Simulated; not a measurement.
# H2Na5CuS, a composed functional: a self-consistent calculation at fixed positions

Program: an electronic-structure code (development build), plane waves with its own PAW datasets. The cell is a known structure type with other elements put in, then strained and with its atoms displaced. It was generated, and needn't be a real material.

## Input

Lengths are in Å, energies in eV and positions fractional. Keys for the starting density, mixing and convergence are left out.

```yaml
crystal:
  lattice:
    - [5.064549, -0.108596, -0.103569]
    - [-0.108596, 4.432954, 0.049978]
    - [-0.186467, 0.089982, 8.156764]
  atoms:
    - { symbol: H, position: [0.995674, 0.015045, 0.217203] }
    - { symbol: H, position: [0.005771, 0.010653, 0.782852] }
    - { symbol: Na, position: [0.488176, 0.98339, 0.28261] }
    - { symbol: Na, position: [0.008146, 0.517608, 0.267812] }
    - { symbol: Na, position: [0.492913, 0.008589, 0.744471] }
    - { symbol: Na, position: [0.994168, 0.499307, 0.739013] }
    - { symbol: Cu, position: [0.007416, 0.998421, 0.995888] }
    - { symbol: Na, position: [0.986632, 0.992985, 0.498929] }
    - { symbol: S, position: [0.500639, 0.506005, 0.497369] }
kpoints:
  mp_grid: { grid: [2, 2, 1], shift: [0, 0, 0] }
magnetization:
  spin_polarized: false
scf:
  occupations: { method: fermi_dirac, width: 0.0287 }
hamiltonian:
  pseudopotentials: { kind: paw }
  xc:
    exchange: pbe
    correlation: pbe
    exx: { coeff: 0.227, omega: 0.13 }
basis:
  ecutwfc: 420
```

## Result

The hybrid ran on the mesh above. Its free energy and density were then corrected to a 4×4×3 mesh, by adding the change that a PBE run showed between the two meshes.

- Free energy: -14992.9188 eV per cell, -1665.8799 eV per atom (its zero depends on the PAW datasets)
- Valence electrons: 72
- k-points at the start of the run: 4
- Spin: not polarised

Electrons near each atom are the smooth valence density's integral over a sphere (radii in Å: H 0.66, Na 1.40, Cu 1.40, S 1.32). The spheres may overlap, only waves up to 11 Å⁻¹ are summed, and the values aren't ionic charges.

| Atom | Electrons |
|---|---|
| H 1 | 0.63 |
| H 2 | 0.65 |
| Na 3 | 8.27 |
| Na 4 | 8.30 |
| Na 5 | 8.25 |
| Na 6 | 8.31 |
| Cu 7 | 18.26 |
| Na 8 | 8.28 |
| S 9 | 5.24 |

Long-wave Fourier components of the smooth valence density, as its integral over the cell times exp(-iG·r), in electrons:

| h k l | d, Å | Re | Im |
|---|---|---|---|
| 0 0 1 | 8.150 | 1.39 | 0.53 |
| 1 0 0 | 5.057 | 22.0 | -1.19 |
| 0 1 0 | 4.429 | 21.5 | 1.72 |
| 1 0 -1 | 4.381 | 15.0 | -1.62 |
| 1 0 1 | 4.217 | 13.1 | -0.96 |
| 0 0 2 | 4.075 | -2.42 | 4.14 |
| 0 1 1 | 3.926 | 14.5 | -0.01 |
| 0 1 -1 | 3.858 | 10.5 | -1.07 |
| 1 -1 0 | 3.409 | -0.74 | -1.46 |
| 1 1 0 | 3.260 | -0.69 | -0.28 |
| 1 0 -2 | 3.241 | 16.5 | 1.64 |
| 1 -1 -1 | 3.196 | 7.49 | -1.31 |
| 1 0 2 | 3.109 | 17.1 | -0.13 |
| 1 -1 1 | 3.096 | 9.02 | -1.00 |

This state isn't known to be the ground state.
